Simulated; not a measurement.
# Rb2TeCl6, r2SCAN: a self-consistent calculation at fixed positions

Program: an electronic-structure code (development build), plane waves with its own PAW datasets. The cell is strained, with displaced atoms. It was generated, and needn't be a real material.

## Input

Lengths are in Å, energies in eV and positions fractional. Keys for the starting density, mixing and convergence are left out.

```yaml
crystal:
  lattice:
    - [0.081621, 5.18538, 5.360588]
    - [5.076184, 0.128994, 5.313215]
    - [5.134302, 5.196125, 0.070876]
  atoms:
    - { symbol: Rb, position: [0.267271, 0.23927, 0.249133] }
    - { symbol: Rb, position: [0.760983, 0.770021, 0.737735] }
    - { symbol: Te, position: [0.003715, 0.979812, 0.00288] }
    - { symbol: Cl, position: [0.799053, 0.226326, 0.219438] }
    - { symbol: Cl, position: [0.271423, 0.769864, 0.230912] }
    - { symbol: Cl, position: [0.234389, 0.74138, 0.767777] }
    - { symbol: Cl, position: [0.778512, 0.229814, 0.768745] }
    - { symbol: Cl, position: [0.258902, 0.202109, 0.789666] }
    - { symbol: Cl, position: [0.758769, 0.765734, 0.240654] }
kpoints:
  mp_grid: { grid: [3, 3, 3], shift: [0.5, 0.5, 0.0] }
magnetization:
  spin_polarized: false
scf:
  occupations: { method: gaussian, width: 0.0327 }
  lower_state_search: "off"
hamiltonian:
  pseudopotentials: { kind: paw }
  xc: r2scan
basis:
  ecutwfc: 500
```

## Result

- Free energy: -20064.4338 eV per cell, -2229.3815 eV per atom (its zero depends on the PAW datasets)
- Energy extrapolated to zero smearing: -20064.4338 eV per cell
- Valence electrons: 76
- k-points at the start of the run: 14
- Spin: not polarised

Electrons near each atom are the smooth valence density's integral over a sphere (radii in Å: Rb 1.40, Te 1.40, Cl 1.28). The spheres may overlap, only waves up to 11 Å⁻¹ are summed, and the values aren't ionic charges.

| Atom | Electrons |
|---|---|
| Rb 1 | 7.43 |
| Rb 2 | 7.44 |
| Te 3 | 14.10 |
| Cl 4 | 6.29 |
| Cl 5 | 6.23 |
| Cl 6 | 6.27 |
| Cl 7 | 6.28 |
| Cl 8 | 6.23 |
| Cl 9 | 6.25 |

Long-wave Fourier components of the smooth valence density, as the integral over the cell of the density times exp(-iG·r), in electrons:

| h k l | d, Å | Re | Im |
|---|---|---|---|
| 1 1 1 | 6.068 | 13.4 | 0.97 |
| 0 0 1 | 5.961 | 17.9 | -0.40 |
| 1 0 0 | 5.938 | 15.6 | -0.74 |
| 0 1 0 | 5.868 | 18.9 | 1.99 |
| 1 1 0 | 5.300 | 10.8 | 0.59 |
| 1 0 1 | 5.124 | 10.7 | -0.56 |
| 0 1 1 | 5.063 | 11.0 | -0.23 |
| 2 1 1 | 3.726 | 12.2 | 2.10 |
| 1 2 1 | 3.669 | 11.8 | -1.86 |
| 1 0 -1 | 3.654 | 12.5 | -1.93 |
| 1 1 2 | 3.652 | 12.1 | -0.23 |
| 0 1 -1 | 3.643 | 12.7 | -0.25 |
| 1 -1 0 | 3.553 | 12.0 | -0.42 |
| 2 2 1 | 3.205 | 6.84 | 1.77 |

This state isn't known to be the ground state.
